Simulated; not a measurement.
# Ru4Ge4Nd2, PBE: a self-consistent calculation at fixed positions

Program: an electronic-structure code (development build), plane waves with its own PAW datasets. The cell matches entry 1540157 of the Crystallography Open Database, at 1.048 times its volume per atom.

## Input

Lengths are in Å, energies in eV and positions fractional. Keys for the starting density, mixing and convergence are left out.

```yaml
crystal:
  lattice:
    - [-2.16548755, 2.16548755, 5.03587583]
    - [4.3309751, -4.3309751, 10.07175167]
    - [2.16548755, 2.16548755, -5.03587583]
  atoms:
    - { symbol: Ru, position: [0.75, 0.125, 0.5] }
    - { symbol: Ru, position: [0.75, 0.625, 0.5] }
    - { symbol: Ru, position: [0.25, 0.375, 0.5] }
    - { symbol: Ru, position: [0.25, 0.875, 0.5] }
    - { symbol: Ge, position: [0.38, 0.19, 0.0] }
    - { symbol: Ge, position: [0.38, 0.69, 0.0] }
    - { symbol: Ge, position: [0.62, 0.31, 0.0] }
    - { symbol: Ge, position: [0.62, 0.81, 0.0] }
    - { symbol: Nd, position: [0.0, 0.0, 0.0] }
    - { symbol: Nd, position: [0.0, 0.5, 0.0] }
kpoints:
  mp_grid: { grid: [5, 3, 6], shift: [0.0, 0.5, 0.5] }
magnetization:
  spin_polarized: true
scf:
  occupations: { method: fermi_dirac }
hamiltonian:
  pseudopotentials: { kind: paw }
  xc: pbe
basis:
  ecutwfc: 420
```

## Result

- Free energy: -55362.3255 eV per cell, -5536.2326 eV per atom (its zero depends on the PAW datasets)
- Energy extrapolated to zero smearing: -55362.1030 eV per cell
- Valence electrons: 148
- k-points at the start of the run: 45
- Spin: collinear
- Total spin moment of the cell: about 6.5 μB

Electrons near each atom are the smooth valence density's integral over a sphere (radii in Å: Ru 1.40, Ge 1.40, Nd 1.40). The spheres may overlap, only waves up to 11 Å⁻¹ are summed, and the values aren't ionic charges. The spin moments are the program's own, from other spheres that don't overlap.

| Atom | Electrons | Spin moment, μB |
|---|---|---|
| Ru 1 | 15.17 | -0.07 |
| Ru 2 | 15.17 | -0.07 |
| Ru 3 | 15.17 | -0.07 |
| Ru 4 | 15.17 | -0.07 |
| Ge 5 | 13.32 | 0.00 |
| Ge 6 | 13.32 | 0.00 |
| Ge 7 | 13.32 | 0.00 |
| Ge 8 | 13.32 | 0.00 |
| Nd 9 | 11.51 | 3.28 |
| Nd 10 | 11.51 | 3.28 |

Long-wave Fourier components of the smooth valence density, as its integral over the cell times exp(-iG·r), in electrons:

| h k l | d, Å | Re | Im |
|---|---|---|---|
| 1 2 -1 | 5.036 | -29.5 | 0.00 |
| 0 2 0 | 3.979 | -14.8 | 0.00 |
| 0 2 -1 | 3.979 | -14.8 | 0.00 |
| 1 0 0 | 3.979 | -14.8 | 0.00 |
| 1 0 -1 | 3.979 | -14.8 | 0.00 |
| 0 0 1 | 3.062 | 13.2 | 0.00 |
| 1 -2 0 | 3.062 | 13.2 | 0.00 |
| 1 4 -1 | 2.653 | 33.9 | 0.00 |
| 1 4 -2 | 2.653 | 33.9 | 0.00 |
| 2 2 -1 | 2.653 | 33.9 | 0.00 |
| 2 2 -2 | 2.653 | 33.9 | 0.00 |
| 0 4 -1 | 2.617 | 46.6 | 0.00 |
| 1 2 0 | 2.617 | 46.6 | 0.00 |
| 2 0 -1 | 2.617 | 46.6 | 0.00 |

This state isn't known to be the ground state. An open f shell has many self-consistent states, and a run often ends in a higher one.
